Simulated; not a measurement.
# O8La4AuLi, r2SCAN: a self-consistent calculation at fixed positions

Program: an electronic-structure code (development build), plane waves with its own PAW datasets. The cell is a slab in vacuum. It was generated, and needn't be a real material.

## Input

Lengths are in Å, energies in eV and positions fractional. Keys for the starting density, mixing and convergence are left out.

```yaml
crystal:
  lattice:
    - [5.520912, 0.0, 0.0]
    - [0.045054, -6.598601, 0.0]
    - [0.0, 0.0, 21.70057537]
  atoms:
    - { symbol: O, position: [0.675573, 0.661973, 0.60830532] }
    - { symbol: O, position: [0.230535, 0.859135, 0.48211154] }
    - { symbol: O, position: [0.733154, 0.860893, 0.48449715] }
    - { symbol: O, position: [0.21022, 0.666044, 0.60137175] }
    - { symbol: La, position: [0.030062, 0.153827, 0.45503199] }
    - { symbol: La, position: [0.996454, 0.68335, 0.39169468] }
    - { symbol: La, position: [0.460356, 0.499947, 0.51135059] }
    - { symbol: La, position: [0.486687, 0.996334, 0.57241034] }
    - { symbol: Au, position: [0.498573, 0.929854, 0.43121244] }
    - { symbol: O, position: [0.735866, 0.444855, 0.4281299] }
    - { symbol: O, position: [0.23615, 0.248489, 0.54759833] }
    - { symbol: O, position: [0.235015, 0.431205, 0.41738394] }
    - { symbol: O, position: [0.713374, 0.26428, 0.54898862] }
    - { symbol: Li, position: [0.966796, 0.761643, 0.54868738] }
kpoints:
  mp_grid: { grid: [3, 3, 1], shift: [0.0, 0.0, 0.0] }
magnetization:
  spin_polarized: false
scf:
  occupations: { method: gaussian, width: 0.2072 }
  lower_state_search: "off"
hamiltonian:
  pseudopotentials: { kind: paw }
  xc: r2scan
efield:
  axis: 3
  dipole_correction: true
basis:
  ecutwfc: 500
```

## Result

- Free energy: -42980.5656 eV per cell, -3070.0404 eV per atom (its zero depends on the PAW datasets)
- Energy extrapolated to zero smearing: -42980.4545 eV per cell
- Valence electrons: 114
- k-points at the start of the run: 5
- Spin: not polarised

Electrons near each atom are the smooth valence density's integral over a sphere (radii in Å: O 0.95, La 1.40, Au 1.40, Li 1.40). The spheres may overlap, only waves up to 11 Å⁻¹ are summed, and the values aren't ionic charges.

| Atom | Electrons |
|---|---|
| O 1 | 5.37 |
| O 2 | 5.80 |
| O 3 | 5.84 |
| O 4 | 5.39 |
| La 5 | 8.32 |
| La 6 | 8.33 |
| La 7 | 8.38 |
| La 8 | 8.34 |
| Au 9 | 18.58 |
| O 10 | 5.62 |
| O 11 | 5.70 |
| O 12 | 5.70 |
| O 13 | 5.63 |
| Li 14 | 3.33 |

Long-wave Fourier components of the smooth valence density, as the integral over the cell of the density times exp(-iG·r), in electrons:

| h k l | d, Å | Re | Im |
|---|---|---|---|
| 0 0 1 | 21.701 | -102 | -7.01 |
| 0 0 2 | 10.850 | 71.7 | 12.1 |
| 0 0 3 | 7.234 | -33.6 | -14.1 |
| 0 1 0 | 6.599 | 6.69 | 13.3 |
| 0 1 1 | 6.313 | -6.37 | -12.1 |
| 0 1 -1 | 6.313 | -8.56 | -7.70 |
| 0 1 2 | 5.638 | 6.62 | 6.01 |
| 0 1 -2 | 5.638 | 11.6 | -2.47 |
| 1 0 0 | 5.521 | -15.7 | -3.98 |
| 0 0 4 | 5.425 | 0.15 | 13.4 |
| 1 0 1 | 5.350 | 14.6 | -0.24 |
| 1 0 -1 | 5.350 | 15.5 | 7.66 |
| 1 0 2 | 4.920 | -12.2 | 2.56 |
| 1 0 -2 | 4.920 | -13.2 | -8.40 |

This state isn't known to be the ground state.
